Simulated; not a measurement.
# Cu2FeGe6N6, PBE: a self-consistent calculation at fixed positions

Program: an electronic-structure code (development build), plane waves with its own PAW datasets. The cell is disordered. It was generated, and needn't be a real material.

## Input

Lengths are in Å, energies in eV and positions fractional. Keys for the starting density, mixing and convergence are left out.

```yaml
crystal:
  lattice:
    - [5.921521, -0.81194, -1.222831]
    - [0.265701, 7.314248, -0.970295]
    - [1.762747, -0.197934, 8.126561]
  atoms:
    - { symbol: Cu, position: [0.63645, 0.182262, 0.694932] }
    - { symbol: Cu, position: [0.132738, 0.086523, 0.556977] }
    - { symbol: Fe, position: [0.030355, 0.511312, 0.7914] }
    - { symbol: Ge, position: [0.229247, 0.368886, 0.285952] }
    - { symbol: Ge, position: [0.70517, 0.872018, 0.369036] }
    - { symbol: Ge, position: [0.3134, 0.719888, 0.101575] }
    - { symbol: Ge, position: [0.941625, 0.939077, 0.885369] }
    - { symbol: Ge, position: [0.568196, 0.109369, 0.10679] }
    - { symbol: Ge, position: [0.472506, 0.603515, 0.590196] }
    - { symbol: "N", position: [0.812578, 0.247374, 0.383452] }
    - { symbol: "N", position: [0.587778, 0.445912, 0.979898] }
    - { symbol: "N", position: [0.101452, 0.715573, 0.399857] }
    - { symbol: "N", position: [0.386648, 0.89603, 0.829496] }
    - { symbol: "N", position: [0.246318, 0.239796, 0.931079] }
    - { symbol: "N", position: [0.67558, 0.495373, 0.265018] }
kpoints:
  mp_grid: { grid: [3, 3, 3], shift: [0.0, 0.0, 0.0] }
magnetization:
  spin_polarized: false
scf:
  occupations: { method: fermi_dirac }
  lower_state_search: "off"
hamiltonian:
  pseudopotentials: { kind: paw }
  xc: pbe
basis:
  ecutwfc: 420
```

## Result

- Free energy: -45767.0608 eV per cell, -3051.1374 eV per atom (its zero depends on the PAW datasets)
- Energy extrapolated to zero smearing: -45766.7088 eV per cell
- Valence electrons: 168
- k-points at the start of the run: 14
- Spin: not polarised

Electrons near each atom are the smooth valence density's integral over a sphere (radii in Å: Cu 1.40, Fe 1.40, Ge 1.40, N 1.02). The spheres may overlap, only waves up to 11 Å⁻¹ are summed, and the values aren't ionic charges.

| Atom | Electrons |
|---|---|
| Cu 1 | 17.81 |
| Cu 2 | 17.81 |
| Fe 3 | 14.72 |
| Ge 4 | 12.23 |
| Ge 5 | 12.25 |
| Ge 6 | 12.27 |
| Ge 7 | 12.26 |
| Ge 8 | 12.28 |
| Ge 9 | 12.25 |
| N 10 | 4.20 |
| N 11 | 4.14 |
| N 12 | 4.21 |
| N 13 | 4.22 |
| N 14 | 4.16 |
| N 15 | 4.15 |

Long-wave Fourier components of the smooth valence density, as its integral over the cell times exp(-iG·r), in electrons:

| h k l | d, Å | Re | Im |
|---|---|---|---|
| 0 0 1 | 8.231 | -8.12 | 11.6 |
| 0 1 0 | 7.288 | 11.3 | -11.4 |
| 1 0 0 | 6.085 | -7.87 | -6.40 |
| 0 1 -1 | 5.893 | -12.1 | 0.73 |
| 0 1 1 | 5.104 | 6.29 | 11.9 |
| 1 0 1 | 4.900 | -8.84 | 10.7 |
| 1 0 -1 | 4.886 | -0.39 | -15.9 |
| 1 -1 0 | 4.839 | -4.60 | 14.2 |
| 1 1 0 | 4.519 | 9.07 | 17.8 |
| 1 -1 1 | 4.362 | -8.61 | -16.8 |
| 1 1 -1 | 4.115 | -4.07 | 5.93 |
| 0 0 2 | 4.115 | -8.39 | -2.82 |
| 1 -1 -1 | 4.004 | -36.0 | -0.18 |
| 0 1 -2 | 3.827 | 32.1 | 14.6 |

This state isn't known to be the ground state.
